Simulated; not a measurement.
# Cu3O7PrBa2, PBE: a self-consistent calculation at fixed positions

Program: an electronic-structure code (development build), plane waves with its own PAW datasets. The cell matches entry 1525805 of the Crystallography Open Database, at 1.017 times its volume per atom.

## Input

Lengths are in Å, energies in eV and positions fractional. Keys for the starting density, mixing and convergence are left out.

```yaml
crystal:
  lattice:
    - [3.928158, 0.0, 0.0]
    - [0.0, 3.928158, 0.0]
    - [0.0, 0.0, 11.8713]
  atoms:
    - { symbol: Cu, position: [0.0, 0.0, 0.3516] }
    - { symbol: Cu, position: [0.0, 0.0, 0.6484] }
    - { symbol: O, position: [0.5, 0.0, 0.0] }
    - { symbol: Pr, position: [0.5, 0.5, 0.5] }
    - { symbol: O, position: [0.0, 0.5, 0.373] }
    - { symbol: O, position: [0.0, 0.5, 0.627] }
    - { symbol: O, position: [0.0, 0.0, 0.163] }
    - { symbol: O, position: [0.0, 0.0, 0.837] }
    - { symbol: O, position: [0.5, 0.0, 0.362] }
    - { symbol: O, position: [0.5, 0.0, 0.638] }
    - { symbol: Ba, position: [0.5, 0.5, 0.1894] }
    - { symbol: Ba, position: [0.5, 0.5, 0.8106] }
    - { symbol: Cu, position: [0.0, 0.0, 0.0] }
kpoints:
  mp_grid: { grid: [5, 5, 2], shift: [0.5, 0.5, 0.0] }
magnetization:
  spin_polarized: false
scf:
  occupations: { method: fermi_dirac }
  lower_state_search: "off"
hamiltonian:
  pseudopotentials: { kind: paw }
  xc: pbe
basis:
  ecutwfc: 420
```

## Result

- Free energy: -42686.9448 eV per cell, -3283.6111 eV per atom (its zero depends on the PAW datasets)
- Energy extrapolated to zero smearing: -42686.6983 eV per cell
- Valence electrons: 132
- k-points at the start of the run: 18
- Spin: not polarised

Electrons near each atom are the smooth valence density's integral over a sphere (radii in Å: Cu 1.40, O 0.95, Pr 1.40, Ba 1.40). The spheres may overlap, only waves up to 11 Å⁻¹ are summed, and the values aren't ionic charges.

| Atom | Electrons |
|---|---|
| Cu 1 | 19.03 |
| Cu 2 | 19.03 |
| O 3 | 5.56 |
| Pr 4 | 10.34 |
| O 5 | 5.66 |
| O 6 | 5.66 |
| O 7 | 5.59 |
| O 8 | 5.59 |
| O 9 | 5.65 |
| O 10 | 5.65 |
| Ba 11 | 7.42 |
| Ba 12 | 7.42 |
| Cu 13 | 18.98 |

Long-wave Fourier components of the smooth valence density, as its integral over the cell times exp(-iG·r), in electrons:

| h k l | d, Å | Re | Im |
|---|---|---|---|
| 0 0 1 | 11.871 | -12.7 | 0.00 |
| 0 0 2 | 5.936 | 5.06 | 0.00 |
| 0 0 3 | 3.957 | 40.0 | 0.00 |
| 0 1 0 | 3.928 | 45.5 | 0.00 |
| 1 0 0 | 3.928 | 35.0 | 0.00 |
| 0 1 1 | 3.729 | 11.5 | 0.00 |
| 0 1 -1 | 3.729 | 11.5 | 0.00 |
| 1 0 1 | 3.729 | 0.23 | 0.00 |
| 1 0 -1 | 3.729 | 0.23 | 0.00 |
| 0 1 2 | 3.276 | 4.90 | 0.00 |
| 0 1 -2 | 3.276 | 4.90 | 0.00 |
| 1 0 2 | 3.276 | -2.00 | 0.00 |
| 1 0 -2 | 3.276 | -2.00 | 0.00 |
| 0 0 4 | 2.968 | -21.9 | 0.00 |

This state isn't known to be the ground state.
